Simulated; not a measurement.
# NiCl2, r2SCAN0: a self-consistent calculation at fixed positions

Program: an electronic-structure code (development build), plane waves with its own PAW datasets. The cell is a known structure type with other elements put in, at an estimated volume. It was generated, and needn't be a real material.

## Input

Lengths are in Å, energies in eV and positions fractional. Keys for the starting density, mixing and convergence are left out.

```yaml
crystal:
  lattice:
    - [3.52508108, 0.0, 0.0]
    - [-1.76254054, 3.05281217, 0.0]
    - [-1.76254054, 1.01760108, 5.74086225]
  atoms:
    - { symbol: Ni, position: [0.0, 0.0, 0.0], spin: 2.0 }
    - { symbol: Cl, position: [0.58913, 0.41087, 0.7674] }
    - { symbol: Cl, position: [0.41087, 0.58913, 0.2326] }
kpoints:
  mp_grid: { grid: [4, 4, 2], shift: [0, 0, 0] }
magnetization:
  spin_polarized: true
scf:
  occupations: { method: fermi_dirac }
hamiltonian:
  pseudopotentials: { kind: paw }
  xc: r2scan0
basis:
  ecutwfc: 500
```

## Result

The hybrid ran on the mesh above. Its free energy and density were then corrected to a 6×6×3 mesh, by adding the change that an r2SCAN run showed between the two meshes.

- Free energy: -8013.5050 eV per cell, -2671.1683 eV per atom (its zero depends on the PAW datasets)
- Valence electrons: 32
- k-points at the start of the run: 14
- Spin: collinear
- Total spin moment of the cell: about 2.0 μB

Electrons near each atom are the smooth valence density's integral over a sphere (radii in Å: Ni 1.38, Cl 1.28). The spheres may overlap, only waves up to 11 Å⁻¹ are summed, and the values aren't ionic charges. The spin moments are the program's own, from other spheres that don't overlap.

| Atom | Electrons | Spin moment, μB |
|---|---|---|
| Ni 1 | 17.14 | 1.74 |
| Cl 2 | 6.30 | 0.12 |
| Cl 3 | 6.30 | 0.12 |

Long-wave Fourier components of the smooth valence density, as its integral over the cell times exp(-iG·r), in electrons:

| h k l | d, Å | Re | Im |
|---|---|---|---|
| 0 0 1 | 5.741 | 17.5 | 0.00 |
| 0 1 0 | 3.006 | 7.46 | 0.00 |
| 1 0 0 | 3.006 | 7.46 | 0.00 |
| 1 -1 -1 | 3.006 | 7.46 | 0.00 |
| 0 1 1 | 2.877 | 16.0 | 0.00 |
| 1 0 -1 | 2.877 | 16.0 | 0.00 |
| 1 -1 0 | 2.877 | 16.0 | 0.00 |
| 0 0 2 | 2.870 | 6.79 | 0.00 |
| 1 0 1 | 2.490 | 8.96 | 0.00 |
| 1 -1 -2 | 2.490 | 8.96 | 0.00 |
| 0 1 -1 | 2.490 | 8.96 | 0.00 |
| 0 1 2 | 2.285 | 15.5 | 0.00 |
| 1 0 -2 | 2.285 | 15.5 | 0.00 |
| 1 -1 1 | 2.285 | 15.5 | 0.00 |

This state isn't known to be the ground state.
